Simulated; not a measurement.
# NbCoF6, PBE with spin-orbit coupling: a self-consistent calculation at fixed positions

Program: an electronic-structure code (development build), plane waves with its own PAW datasets. The cell is a known structure type with other elements put in, at an estimated volume. It was generated, and needn't be a real material.

## Input

Lengths are in Å, energies in eV and positions fractional. Keys for the starting density, mixing and convergence are left out.

```yaml
crystal:
  lattice:
    - [0.0, 5.574238, 0.0]
    - [5.574238, 0.0, 0.0]
    - [2.787119, 2.787119, -4.252467]
  atoms:
    - { symbol: Nb, position: [0.0, 0.0, 0.0], spin: 1, spin_axis: [0.49077, 0.84528, -0.21129] }
    - { symbol: Co, position: [0.5, 0.5, 0.0], spin: 3, spin_axis: [0.49077, 0.84528, -0.21129] }
    - { symbol: F, position: [0.244, 0.244, 0.0] }
    - { symbol: F, position: [0.244, 0.756, 0.0] }
    - { symbol: F, position: [0.756, 0.756, 0.0] }
    - { symbol: F, position: [0.756, 0.244, 0.0] }
    - { symbol: F, position: [0.216, 0.216, 0.568] }
    - { symbol: F, position: [0.784, 0.784, 0.432] }
kpoints:
  mp_grid: { grid: [4, 4, 4], shift: [0.0, 0.0, 0.5] }
magnetization:
  noncollinear: true
  spin_orbit: true
scf:
  occupations: { method: cold, width: 0.2971 }
hamiltonian:
  pseudopotentials: { kind: paw_fr }
  xc: pbe
basis:
  ecutwfc: 420
```

## Result

- Free energy: -14533.3421 eV per cell, -1816.6678 eV per atom (its zero depends on the PAW datasets)
- Energy extrapolated to zero smearing: -14533.3666 eV per cell
- Valence electrons: 72
- k-points at the start of the run: 32
- Spin: spinor wavefunctions
- Total spin moment of the cell: about (1.0, 1.7, 0.0) μB

Electrons near each atom are the smooth valence density's integral over a sphere (radii in Å: Nb 1.40, Co 1.39, F 0.96). The spheres may overlap, only waves up to 11 Å⁻¹ are summed, and the values aren't ionic charges. The spin moments are the program's own, under a smooth weight round each atom that overlaps its neighbours', so an atom can show some of a neighbour's spin and they needn't add up to the total.

| Atom | Electrons | Spin moment (x, y, z), μB |
|---|---|---|
| Nb 1 | 12.59 | -0.12, -0.20, 0.00 |
| Co 2 | 16.31 | 1.05, 1.84, -0.04 |
| F 3 | 6.76 | 0.03, 0.05, 0.00 |
| F 4 | 6.76 | 0.03, 0.05, 0.00 |
| F 5 | 6.76 | 0.03, 0.05, 0.00 |
| F 6 | 6.76 | 0.03, 0.05, 0.00 |
| F 7 | 6.78 | 0.00, 0.00, 0.00 |
| F 8 | 6.78 | 0.00, 0.00, 0.00 |

Long-wave Fourier components of the smooth valence density, as its integral over the cell times exp(-iG·r), in electrons:

| h k l | d, Å | Re | Im |
|---|---|---|---|
| 0 1 0 | 4.662 | -1.70 | 0.00 |
| 1 0 0 | 4.662 | -1.70 | 0.00 |
| 0 1 1 | 4.662 | -1.70 | 0.00 |
| 1 0 1 | 4.662 | -1.70 | 0.00 |
| 0 0 1 | 4.253 | 36.6 | 0.00 |
| 1 1 1 | 3.942 | 34.5 | 0.00 |
| 1 -1 0 | 3.942 | 34.5 | 0.00 |
| 1 1 0 | 2.891 | 8.94 | 0.00 |
| 1 -1 1 | 2.891 | 8.94 | 0.00 |
| 1 -1 -1 | 2.891 | 8.94 | 0.00 |
| 1 1 2 | 2.891 | 8.94 | 0.00 |
| 0 2 1 | 2.787 | 7.75 | 0.00 |
| 2 0 1 | 2.787 | 7.75 | 0.00 |
| 0 1 2 | 2.527 | -11.1 | 0.00 |

This state isn't known to be the ground state.
